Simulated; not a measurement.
# Sc10Os2, r2SCAN: a self-consistent calculation at fixed positions

Program: an electronic-structure code (development build), plane waves with its own PAW datasets. The cell is a stack of two films. It was generated, and needn't be a real material.

## Input

Lengths are in Å, energies in eV and positions fractional. Keys for the starting density, mixing and convergence are left out.

```yaml
crystal:
  lattice:
    - [3.141064, -0.022555, 0.024343]
    - [0.022555, -3.270488, -0.100924]
    - [0.194431, 0.80608, 26.043999]
  atoms:
    - { symbol: Sc, position: [0.919478, 0.544715, 0.04763] }
    - { symbol: Sc, position: [0.438704, 0.140739, 0.140546] }
    - { symbol: Sc, position: [0.902862, 0.626181, 0.2241] }
    - { symbol: Sc, position: [0.496374, 0.104191, 0.318233] }
    - { symbol: Sc, position: [0.948272, 0.561645, 0.402428] }
    - { symbol: Sc, position: [0.445044, 0.126232, 0.503295] }
    - { symbol: Sc, position: [0.954687, 0.676006, 0.593697] }
    - { symbol: Sc, position: [0.418361, 0.189219, 0.686929] }
    - { symbol: Sc, position: [0.202844, 0.390928, 0.848209] }
    - { symbol: Sc, position: [0.254762, 0.356962, 0.958449] }
    - { symbol: Os, position: [0.744193, 0.859769, 0.790466] }
    - { symbol: Os, position: [0.769992, 0.923897, 0.913922] }
kpoints:
  mp_grid: { grid: [6, 6, 1], shift: [0.0, 0.5, 0.5] }
magnetization:
  spin_polarized: false
scf:
  occupations: { method: fermi_dirac, width: 0.021 }
  lower_state_search: "off"
hamiltonian:
  pseudopotentials: { kind: paw }
  xc: r2scan
basis:
  ecutwfc: 500
```

## Result

- Free energy: -44198.1376 eV per cell, -3683.1781 eV per atom (its zero depends on the PAW datasets)
- Energy extrapolated to zero smearing: -44198.1239 eV per cell
- Valence electrons: 142
- k-points at the start of the run: 18
- Spin: not polarised

Electrons near each atom are the smooth valence density's integral over a sphere (radii in Å: Sc 1.40, Os 1.40). The spheres may overlap, only waves up to 11 Å⁻¹ are summed, and the values aren't ionic charges.

| Atom | Electrons |
|---|---|
| Sc 1 | 9.52 |
| Sc 2 | 9.51 |
| Sc 3 | 9.51 |
| Sc 4 | 9.51 |
| Sc 5 | 9.47 |
| Sc 6 | 9.41 |
| Sc 7 | 9.45 |
| Sc 8 | 9.33 |
| Sc 9 | 9.96 |
| Sc 10 | 10.34 |
| Os 11 | 14.65 |
| Os 12 | 15.16 |

Long-wave Fourier components of the smooth valence density, as its integral over the cell times exp(-iG·r), in electrons:

| h k l | d, Å | Re | Im |
|---|---|---|---|
| 0 0 1 | 26.004 | 15.9 | 13.0 |
| 0 0 2 | 13.002 | -0.07 | 17.0 |
| 0 0 3 | 8.668 | -7.38 | 10.2 |
| 0 0 4 | 6.501 | -7.04 | 1.13 |
| 0 0 5 | 5.201 | 1.23 | 6.12 |
| 0 0 6 | 4.334 | -1.26 | 3.61 |
| 0 0 7 | 3.715 | -14.3 | 4.56 |
| 0 1 0 | 3.265 | 2.10 | -2.51 |
| 0 1 -1 | 3.265 | 0.93 | -8.76 |
| 0 0 8 | 3.251 | -13.8 | -7.51 |
| 0 1 1 | 3.216 | -5.69 | 7.07 |
| 0 1 -2 | 3.215 | -6.78 | -7.94 |
| 1 0 0 | 3.140 | 1.72 | 8.86 |
| 1 0 1 | 3.124 | 3.52 | 2.88 |

This state isn't known to be the ground state.
